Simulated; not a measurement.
# O8Ag6As2, a composed functional: a self-consistent calculation at fixed positions

Program: an electronic-structure code (development build), plane waves with its own PAW datasets. The cell matches entry 1510036 of the Crystallography Open Database, at 1.020 times its volume per atom.

## Input

Lengths are in Å, energies in eV and positions fractional. Keys for the starting density, mixing and convergence are left out.

```yaml
crystal:
  lattice:
    - [6.1585821, 0.0, 0.0]
    - [0.0, 6.1585821, 0.0]
    - [0.0, 0.0, 6.1585821]
  atoms:
    - { symbol: O, position: [0.35, 0.35, 0.35] }
    - { symbol: O, position: [0.85, 0.15, 0.15] }
    - { symbol: O, position: [0.65, 0.65, 0.35] }
    - { symbol: O, position: [0.15, 0.85, 0.15] }
    - { symbol: O, position: [0.35, 0.65, 0.65] }
    - { symbol: O, position: [0.85, 0.85, 0.85] }
    - { symbol: O, position: [0.65, 0.35, 0.65] }
    - { symbol: O, position: [0.15, 0.15, 0.85] }
    - { symbol: Ag, position: [0.5, 0.25, 0.0] }
    - { symbol: Ag, position: [0.75, 0.0, 0.5] }
    - { symbol: Ag, position: [0.5, 0.75, 0.0] }
    - { symbol: Ag, position: [0.25, 0.0, 0.5] }
    - { symbol: Ag, position: [0.0, 0.5, 0.25] }
    - { symbol: Ag, position: [0.0, 0.5, 0.75] }
    - { symbol: As, position: [0.0, 0.0, 0.0] }
    - { symbol: As, position: [0.5, 0.5, 0.5] }
kpoints:
  mp_grid: { grid: [3, 3, 3], shift: [0.0, 0.0, 0.0] }
magnetization:
  spin_polarized: false
scf:
  occupations: { method: fermi_dirac, width: 0.024 }
  lower_state_search: "off"
hamiltonian:
  pseudopotentials: { kind: paw }
  xc:
    exchange: { pbe: { weight: 1.0, kappa: 0.756, mu: 0.2314 } }
    correlation: pbe
basis:
  ecutwfc: 420
```

## Result

- Free energy: -59846.6353 eV per cell, -3740.4147 eV per atom (its zero depends on the PAW datasets)
- Energy extrapolated to zero smearing: -59846.6345 eV per cell
- Valence electrons: 192
- k-points at the start of the run: 4
- Spin: not polarised

Electrons near each atom are the smooth valence density's integral over a sphere (radii in Å: O 0.95, Ag 1.40, As 1.40). The spheres may overlap, only waves up to 11 Å⁻¹ are summed, and the values aren't ionic charges.

| Atom | Electrons |
|---|---|
| O 1 | 5.85 |
| O 2 | 5.85 |
| O 3 | 5.85 |
| O 4 | 5.85 |
| O 5 | 5.85 |
| O 6 | 5.85 |
| O 7 | 5.85 |
| O 8 | 5.85 |
| Ag 9 | 17.85 |
| Ag 10 | 17.85 |
| Ag 11 | 17.85 |
| Ag 12 | 17.85 |
| Ag 13 | 17.85 |
| Ag 14 | 17.85 |
| As 15 | 18.34 |
| As 16 | 18.34 |

Long-wave Fourier components of the smooth valence density, as its integral over the cell times exp(-iG·r), in electrons:

| h k l | d, Å | Re | Im |
|---|---|---|---|
| 0 1 1 | 4.355 | 7.40 | 0.00 |
| 0 1 -1 | 4.355 | 7.40 | 0.00 |
| 1 0 1 | 4.355 | 7.40 | 0.00 |
| 1 0 -1 | 4.355 | 7.40 | 0.00 |
| 1 1 0 | 4.355 | 7.40 | 0.00 |
| 1 -1 0 | 4.355 | 7.40 | 0.00 |
| 0 0 2 | 3.079 | 34.6 | 0.00 |
| 0 2 0 | 3.079 | 34.6 | 0.00 |
| 2 0 0 | 3.079 | 34.6 | 0.00 |
| 0 1 2 | 2.754 | 47.5 | 0.00 |
| 0 1 -2 | 2.754 | 47.5 | 0.00 |
| 0 2 1 | 2.754 | -47.5 | 0.00 |
| 0 2 -1 | 2.754 | -47.5 | 0.00 |
| 1 0 2 | 2.754 | -47.5 | 0.00 |

This state isn't known to be the ground state.
